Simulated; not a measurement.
# Sb2Ti2, a composed functional: a self-consistent calculation at fixed positions

Program: an electronic-structure code (development build), plane waves with its own PAW datasets. The cell is a known structure type with other elements put in, then strained and with its atoms displaced. It was generated, and needn't be a real material.

## Input

Lengths are in Å, energies in eV and positions fractional. Keys for the starting density, mixing and convergence are left out.

```yaml
crystal:
  lattice:
    - [4.540806, -0.002591, -0.010416]
    - [-0.002591, 4.61478, -0.000718]
    - [-0.010537, -0.000727, 4.655398]
  atoms:
    - { symbol: Sb, position: [0.005536, 0.511224, 0.485057] }
    - { symbol: Sb, position: [0.519959, 0.015921, 0.516678] }
    - { symbol: Ti, position: [0.009794, 0.06092, 0.975049] }
    - { symbol: Ti, position: [0.490942, 0.500524, 0.965831] }
kpoints:
  mp_grid: { grid: [2, 2, 2], shift: [0, 0, 0] }
magnetization:
  spin_polarized: false
scf:
  occupations: { method: fermi_dirac, width: 0.0198 }
hamiltonian:
  pseudopotentials: { kind: paw }
  xc:
    exchange: pbe
    correlation: pbe
    exx: [{ coeff: 0.316, omega: 0.44 }, { coeff: 0.078 }]
basis:
  ecutwfc: 420
```

## Result

The hybrid ran on the mesh above. Its free energy and density were then corrected to a 4×4×4 mesh, by adding the change that a PBE run showed between the two meshes.

- Free energy: -17976.5753 eV per cell, -4494.1438 eV per atom (its zero depends on the PAW datasets)
- Valence electrons: 54
- k-points at the start of the run: 8
- Spin: not polarised

Electrons near each atom are the smooth valence density's integral over a sphere (radii in Å: Sb 1.40, Ti 1.40). The spheres may overlap, only waves up to 11 Å⁻¹ are summed, and the values aren't ionic charges.

| Atom | Electrons |
|---|---|
| Sb 1 | 13.03 |
| Sb 2 | 13.04 |
| Ti 3 | 10.49 |
| Ti 4 | 10.49 |

Long-wave Fourier components of the smooth valence density, as its integral over the cell times exp(-iG·r), in electrons:

| h k l | d, Å | Re | Im |
|---|---|---|---|
| 0 0 1 | 4.655 | -4.72 | 3.67 |
| 0 1 0 | 4.615 | -0.71 | -3.89 |
| 1 0 0 | 4.541 | 0.07 | -0.06 |
| 0 1 -1 | 3.278 | -1.07 | -3.96 |
| 0 1 1 | 3.277 | 0.17 | -1.29 |
| 1 0 -1 | 3.258 | -0.01 | 0.57 |
| 1 0 1 | 3.243 | 0.02 | -4.04 |
| 1 -1 0 | 3.239 | -4.09 | 2.80 |
| 1 1 0 | 3.235 | -4.20 | 0.25 |
| 1 -1 -1 | 2.662 | 28.6 | 0.19 |
| 1 1 -1 | 2.661 | 27.4 | -7.28 |
| 1 -1 1 | 2.655 | 27.7 | 4.77 |
| 1 1 1 | 2.652 | 27.8 | -2.72 |
| 0 0 2 | 2.328 | 24.4 | 4.14 |

This state isn't known to be the ground state.
